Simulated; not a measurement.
# Yb3Sc3Pb3, a composed functional: a self-consistent calculation at fixed positions

Program: an electronic-structure code (development build), plane waves with its own PAW datasets. The cell is a known structure type with other elements put in, at an estimated volume. It was generated, and needn't be a real material.

## Input

Lengths are in Å, energies in eV and positions fractional. Keys for the starting density, mixing and convergence are left out.

```yaml
crystal:
  lattice:
    - [2.591685, 4.488927, 0.0]
    - [-2.591685, 4.488927, 0.0]
    - [0.0, 0.0, 11.510286]
  atoms:
    - { symbol: Yb, position: [0.0, 0.0, 0.3334] }
    - { symbol: Yb, position: [0.0, 0.0, 0.6666] }
    - { symbol: Yb, position: [0.0, 0.0, 0.0] }
    - { symbol: Sc, position: [0.3333, 0.3334, 0.196] }
    - { symbol: Sc, position: [0.3334, 0.3333, 0.804] }
    - { symbol: Sc, position: [0.6667, 0.6666, 0.5] }
    - { symbol: Pb, position: [0.6667, 0.6666, 0.1544] }
    - { symbol: Pb, position: [0.6666, 0.6667, 0.8456] }
    - { symbol: Pb, position: [0.3333, 0.3334, 0.5] }
kpoints:
  mp_grid: { grid: [4, 4, 2], shift: [0.0, 0.0, 0.5] }
magnetization:
  spin_polarized: false
scf:
  occupations: { method: fermi_dirac }
  lower_state_search: "off"
hamiltonian:
  pseudopotentials: { kind: paw }
  xc: { exchange: slater, correlation: pbe }
basis:
  ecutwfc: 420
```

## Result

- Free energy: -81156.5011 eV per cell, -9017.3890 eV per atom (its zero depends on the PAW datasets)
- Energy extrapolated to zero smearing: -81156.2900 eV per cell
- Valence electrons: 147
- k-points at the start of the run: 16
- Spin: not polarised

Electrons near each atom are the smooth valence density's integral over a sphere (radii in Å: Yb 1.40, Sc 1.40, Pb 1.40). The spheres may overlap, only waves up to 11 Å⁻¹ are summed, and the values aren't ionic charges.

| Atom | Electrons |
|---|---|
| Yb 1 | 21.96 |
| Yb 2 | 21.96 |
| Yb 3 | 21.91 |
| Sc 4 | 9.38 |
| Sc 5 | 9.38 |
| Sc 6 | 9.38 |
| Pb 7 | 12.10 |
| Pb 8 | 12.10 |
| Pb 9 | 12.14 |

Long-wave Fourier components of the smooth valence density, as its integral over the cell times exp(-iG·r), in electrons:

| h k l | d, Å | Re | Im |
|---|---|---|---|
| 0 0 1 | 11.510 | -1.77 | 0.00 |
| 0 0 2 | 5.755 | -1.83 | 0.00 |
| 0 1 0 | 4.489 | 31.3 | 1.87 |
| 1 0 0 | 4.489 | 31.3 | 1.87 |
| 1 1 0 | 4.489 | 31.3 | -1.87 |
| 0 1 1 | 4.182 | 0.66 | 6.89 |
| 0 1 -1 | 4.182 | 0.66 | 6.87 |
| 1 0 1 | 4.182 | 0.65 | 6.87 |
| 1 0 -1 | 4.182 | 0.65 | 6.89 |
| 1 1 1 | 4.182 | 0.65 | -6.88 |
| 1 1 -1 | 4.182 | 0.65 | -6.88 |
| 0 0 3 | 3.837 | 7.90 | 0.00 |
| 0 1 2 | 3.540 | 0.76 | 2.56 |
| 0 1 -2 | 3.540 | 0.76 | 2.54 |

This state isn't known to be the ground state.
